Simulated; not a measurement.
# Au2Ni2S4, r2SCAN: a self-consistent calculation at fixed positions

Program: an electronic-structure code (development build), plane waves with its own PAW datasets. The cell is a known structure type with other elements put in, at an estimated volume. It was generated, and needn't be a real material.

## Input

Lengths are in Å, energies in eV and positions fractional. Keys for the starting density, mixing and convergence are left out.

```yaml
crystal:
  lattice:
    - [0.0, 5.57809364, 0.0]
    - [5.57809364, 0.0, 0.0]
    - [2.78904682, 2.78904682, -4.99013513]
  atoms:
    - { symbol: Au, position: [0.0, 0.0, 0.0] }
    - { symbol: Au, position: [0.75, 0.25, 0.5] }
    - { symbol: Ni, position: [0.5, 0.5, 0.0], spin: 2.0 }
    - { symbol: Ni, position: [0.25, 0.75, 0.5], spin: -2.0 }
    - { symbol: S, position: [0.375, 0.429, 0.75] }
    - { symbol: S, position: [0.571, 0.125, 0.25] }
    - { symbol: S, position: [0.875, 0.821, 0.75] }
    - { symbol: S, position: [0.179, 0.625, 0.25] }
kpoints:
  mp_grid: { grid: [4, 4, 4], shift: [0.0, 0.0, 0.5] }
magnetization:
  spin_polarized: true
scf:
  occupations: { method: gaussian, width: 0.012 }
hamiltonian:
  pseudopotentials: { kind: paw }
  xc: r2scan
basis:
  ecutwfc: 500
```

## Result

- Free energy: -41641.7648 eV per cell, -5205.2206 eV per atom (its zero depends on the PAW datasets)
- Energy extrapolated to zero smearing: -41641.7648 eV per cell
- Valence electrons: 98
- k-points at the start of the run: 32 (the crystal's symmetry wasn't imposed)
- Spin: collinear
- Total spin moment of the cell: about 0.0 μB

Electrons near each atom are the smooth valence density's integral over a sphere (radii in Å: Au 1.40, Ni 1.38, S 1.32). The spheres may overlap, only waves up to 11 Å⁻¹ are summed, and the values aren't ionic charges. The spin moments are the program's own, from other spheres that don't overlap.

| Atom | Electrons | Spin moment, μB |
|---|---|---|
| Au 1 | 17.80 | 0.01 |
| Au 2 | 17.80 | -0.01 |
| Ni 3 | 18.08 | 0.92 |
| Ni 4 | 18.08 | -0.92 |
| S 5 | 5.48 | 0.00 |
| S 6 | 5.48 | 0.00 |
| S 7 | 5.48 | 0.00 |
| S 8 | 5.48 | 0.00 |

Long-wave Fourier components of the smooth valence density, as its integral over the cell times exp(-iG·r), in electrons:

| h k l | d, Å | Re | Im |
|---|---|---|---|
| 0 1 0 | 4.869 | -2.38 | 2.38 |
| 0 1 1 | 4.869 | -2.38 | -2.38 |
| 1 0 0 | 4.869 | -2.38 | -2.38 |
| 1 0 1 | 4.869 | -2.38 | 2.38 |
| 1 1 0 | 3.094 | 51.5 | 10.2 |
| 1 1 2 | 3.094 | 51.5 | -10.2 |
| 1 -1 1 | 3.094 | 51.5 | 10.2 |
| 1 -1 -1 | 3.094 | 51.5 | -10.2 |
| 0 1 2 | 2.857 | -0.87 | 0.87 |
| 0 1 -1 | 2.857 | -0.87 | -0.87 |
| 1 0 2 | 2.857 | -0.87 | -0.87 |
| 1 0 -1 | 2.857 | -0.87 | 0.87 |
| 0 2 1 | 2.789 | 40.1 | 0.00 |
| 2 0 1 | 2.789 | 40.1 | 0.00 |

This state isn't known to be the ground state.
